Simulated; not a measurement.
# RhOW, r2SCAN: a self-consistent calculation at fixed positions

Program: an electronic-structure code (development build), plane waves with its own PAW datasets. The system is an isolated atom, molecule or cluster in a periodic box.

## Input

Lengths are in Å, energies in eV and positions fractional. Keys for the starting density, mixing and convergence are left out.

```yaml
crystal:
  lattice:
    - [11.272744, 0.0, 0.0]
    - [0.0, 11.272744, 0.0]
    - [0.0, 0.0, 11.272744]
  atoms:
    - { symbol: Rh, position: [0.5, 0.5, 0.324377555], spin: 1 }
    - { symbol: O, position: [0.5, 0.5, 0.5] }
    - { symbol: W, position: [0.5, 0.5, 0.649604305], spin: 1 }
kpoints:
  mp_grid: { grid: [1, 1, 1], shift: [0.0, 0.0, 0.0] }
magnetization:
  spin_polarized: true
scf:
  occupations: { method: gaussian, width: 0.0153 }
hamiltonian:
  pseudopotentials: { kind: paw }
  xc: r2scan
basis:
  ecutwfc: 500
```

## Result

- Free energy: -17369.8379 eV per cell, -5789.9460 eV per atom (its zero depends on the PAW datasets)
- Energy extrapolated to zero smearing: -17369.8379 eV per cell
- Valence electrons: 37
- k-points at the start of the run: 1 (the crystal's symmetry wasn't imposed)
- Spin: collinear
- Total spin moment of the cell: about 1.0 μB

Electrons near each atom are the smooth valence density's integral over a sphere (radii in Å: Rh 1.40, O 0.95, W 1.40). The spheres may overlap, only waves up to 11 Å⁻¹ are summed, and the values aren't ionic charges. The spin moments are the program's own, from other spheres that don't overlap.

| Atom | Electrons | Spin moment, μB |
|---|---|---|
| Rh 1 | 15.93 | 0.85 |
| O 2 | 5.84 | 0.03 |
| W 3 | 12.70 | -0.05 |

Long-wave Fourier components of the smooth valence density, as its integral over the cell times exp(-iG·r), in electrons:

| h k l | d, Å | Re | Im |
|---|---|---|---|
| 0 0 1 | 11.273 | -21.3 | -3.88 |
| 0 1 0 | 11.273 | -35.4 | 0.00 |
| 1 0 0 | 11.273 | -35.4 | 0.00 |
| 0 1 1 | 7.971 | 20.4 | 3.97 |
| 0 1 -1 | 7.971 | 20.4 | -3.97 |
| 1 0 1 | 7.971 | 20.4 | 3.97 |
| 1 0 -1 | 7.971 | 20.4 | -3.97 |
| 1 1 0 | 7.971 | 34.0 | 0.00 |
| 1 -1 0 | 7.971 | 33.9 | 0.00 |
| 1 1 1 | 6.508 | -19.7 | -4.08 |
| 1 1 -1 | 6.508 | -19.7 | 4.08 |
| 1 -1 1 | 6.508 | -19.6 | -3.96 |
| 1 -1 -1 | 6.508 | -19.6 | 3.96 |
| 0 0 2 | 5.636 | -6.50 | 1.06 |

A later search on this cell and these settings reached a state 17 meV per atom lower, so the state above isn't the ground state.
